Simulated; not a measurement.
# As2Mn2Yb, r2SCAN: a self-consistent calculation at fixed positions

Program: an electronic-structure code (development build), plane waves with its own PAW datasets. The cell is a slab in vacuum. It was generated, and needn't be a real material.

## Input

Lengths are in Å, energies in eV and positions fractional. Keys for the starting density, mixing and convergence are left out.

```yaml
crystal:
  lattice:
    - [4.365164, 0.0, 0.0]
    - [2.344052, -8.026243, 0.0]
    - [0.0, 0.0, 19.35451328]
  atoms:
    - { symbol: As, position: [0.535482, 0.833379, 0.47452693] }
    - { symbol: As, position: [0.720751, 0.30592, 0.43917405] }
    - { symbol: Mn, position: [0.57209, 0.516396, 0.52746471] }
    - { symbol: Mn, position: [0.989789, 0.783571, 0.56082595] }
    - { symbol: Yb, position: [0.254066, 0.123688, 0.54138869] }
kpoints:
  mp_grid: { grid: [4, 3, 1], shift: [0.0, 0.0, 0.0] }
magnetization:
  spin_polarized: false
scf:
  occupations: { method: fermi_dirac }
hamiltonian:
  pseudopotentials: { kind: paw }
  xc: r2scan
efield:
  axis: 3
  dipole_correction: true
basis:
  ecutwfc: 500
```

## Result

- Free energy: -31333.3155 eV per cell, -6266.6631 eV per atom (its zero depends on the PAW datasets)
- Energy extrapolated to zero smearing: -31333.1137 eV per cell
- Valence electrons: 84
- k-points at the start of the run: 7
- Spin: not polarised

Electrons near each atom are the smooth valence density's integral over a sphere (radii in Å: As 1.40, Mn 1.40, Yb 1.40). The spheres may overlap, only waves up to 11 Å⁻¹ are summed, and the values aren't ionic charges.

| Atom | Electrons |
|---|---|
| As 1 | 13.88 |
| As 2 | 13.80 |
| Mn 3 | 13.94 |
| Mn 4 | 13.90 |
| Yb 5 | 21.92 |

Long-wave Fourier components of the smooth valence density, as its integral over the cell times exp(-iG·r), in electrons:

| h k l | d, Å | Re | Im |
|---|---|---|---|
| 0 0 1 | 19.355 | -79.7 | 6.18 |
| 0 0 2 | 9.677 | 67.7 | -11.6 |
| 0 1 0 | 8.026 | 6.95 | -1.36 |
| 0 1 1 | 7.414 | -11.0 | 4.44 |
| 0 1 -1 | 7.414 | -2.28 | -2.33 |
| 0 0 3 | 6.452 | -50.6 | 15.6 |
| 0 1 2 | 6.178 | 13.0 | -6.23 |
| 0 1 -2 | 6.178 | -1.63 | 5.85 |
| 0 1 3 | 5.028 | -12.2 | 6.38 |
| 0 1 -3 | 5.028 | 3.75 | -8.48 |
| 0 0 4 | 4.839 | 31.5 | -18.1 |
| 1 1 0 | 4.233 | 2.03 | -18.5 |
| 1 0 0 | 4.190 | -13.2 | 1.50 |
| 0 1 4 | 4.144 | 8.50 | -4.88 |

This state isn't known to be the ground state.
